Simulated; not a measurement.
# Co2F6Tl2, PBE +U: a self-consistent calculation at fixed positions

Program: an electronic-structure code (development build), plane waves with its own PAW datasets. The cell is a known structure type with other elements put in, at an estimated volume. It was generated, and needn't be a real material.

## Input

Lengths are in Å, energies in eV and positions fractional. Keys for the starting density, mixing and convergence are left out.

```yaml
crystal:
  lattice:
    - [0.0, 4.13365413, 4.13365413]
    - [4.13365413, 0.0, 4.13365413]
    - [4.13365413, 4.13365413, 0.0]
  atoms:
    - { symbol: Co, position: [0.0, 0.0, 0.0], spin: 3.0 }
    - { symbol: Co, position: [0.5, 0.5, 0.5], spin: -3.0 }
    - { symbol: F, position: [0.75, 0.25, 0.25] }
    - { symbol: F, position: [0.25, 0.75, 0.75] }
    - { symbol: F, position: [0.25, 0.75, 0.25] }
    - { symbol: F, position: [0.75, 0.25, 0.75] }
    - { symbol: F, position: [0.25, 0.25, 0.75] }
    - { symbol: F, position: [0.75, 0.75, 0.25] }
    - { symbol: Tl, position: [0.25, 0.25, 0.25] }
    - { symbol: Tl, position: [0.75, 0.75, 0.75] }
kpoints:
  mp_grid: { grid: [4, 4, 4], shift: [0.0, 0.0, 0.0] }
magnetization:
  spin_polarized: true
scf:
  occupations: { method: fermi_dirac, width: 0.0219 }
hamiltonian:
  pseudopotentials: { kind: paw }
  xc: pbe
  hubbard:
    projectors: all-electron-ortho-atomic
    sites: [{ species: Co, l: d, u_eff: 3.27 }]
basis:
  ecutwfc: 420
```

## Result

- Free energy: -37990.6385 eV per cell, -3799.0639 eV per atom (its zero depends on the PAW datasets)
- Energy extrapolated to zero smearing: -37990.6385 eV per cell
- Valence electrons: 102
- k-points at the start of the run: 36 (the crystal's symmetry wasn't imposed)
- Spin: collinear
- Total spin moment of the cell: about 0.0 μB

Electrons near each atom are the smooth valence density's integral over a sphere (radii in Å: Co 1.39, F 0.96, Tl 1.40). The spheres may overlap, only waves up to 11 Å⁻¹ are summed, and the values aren't ionic charges. The spin moments are the program's own, from other spheres that don't overlap.

| Atom | Electrons | Spin moment, μB |
|---|---|---|
| Co 1 | 16.27 | 2.60 |
| Co 2 | 16.27 | -2.60 |
| F 3 | 6.71 | 0.00 |
| F 4 | 6.71 | 0.00 |
| F 5 | 6.71 | 0.00 |
| F 6 | 6.71 | 0.00 |
| F 7 | 6.71 | 0.00 |
| F 8 | 6.71 | 0.00 |
| Tl 9 | 11.14 | 0.00 |
| Tl 10 | 11.14 | 0.00 |

Long-wave Fourier components of the smooth valence density, as its integral over the cell times exp(-iG·r), in electrons:

| h k l | d, Å | Re | Im |
|---|---|---|---|
| 0 1 1 | 4.134 | 22.4 | 0.00 |
| 1 0 1 | 4.134 | 22.4 | 0.00 |
| 1 1 0 | 4.134 | 22.4 | 0.00 |
| 0 1 -1 | 2.923 | 27.0 | 0.00 |
| 1 0 -1 | 2.923 | 27.1 | 0.00 |
| 1 1 2 | 2.923 | 27.1 | 0.00 |
| 1 2 1 | 2.923 | 27.1 | 0.00 |
| 1 -1 0 | 2.923 | 27.1 | 0.00 |
| 2 1 1 | 2.923 | 27.2 | 0.00 |
| 1 0 2 | 2.493 | -0.04 | 0.00 |
| 1 1 -1 | 2.493 | 0.04 | 0.00 |
| 1 2 0 | 2.493 | -0.04 | 0.00 |
| 1 2 2 | 2.493 | -0.07 | 0.00 |
| 1 -1 1 | 2.493 | 0.04 | 0.00 |

This state isn't known to be the ground state.
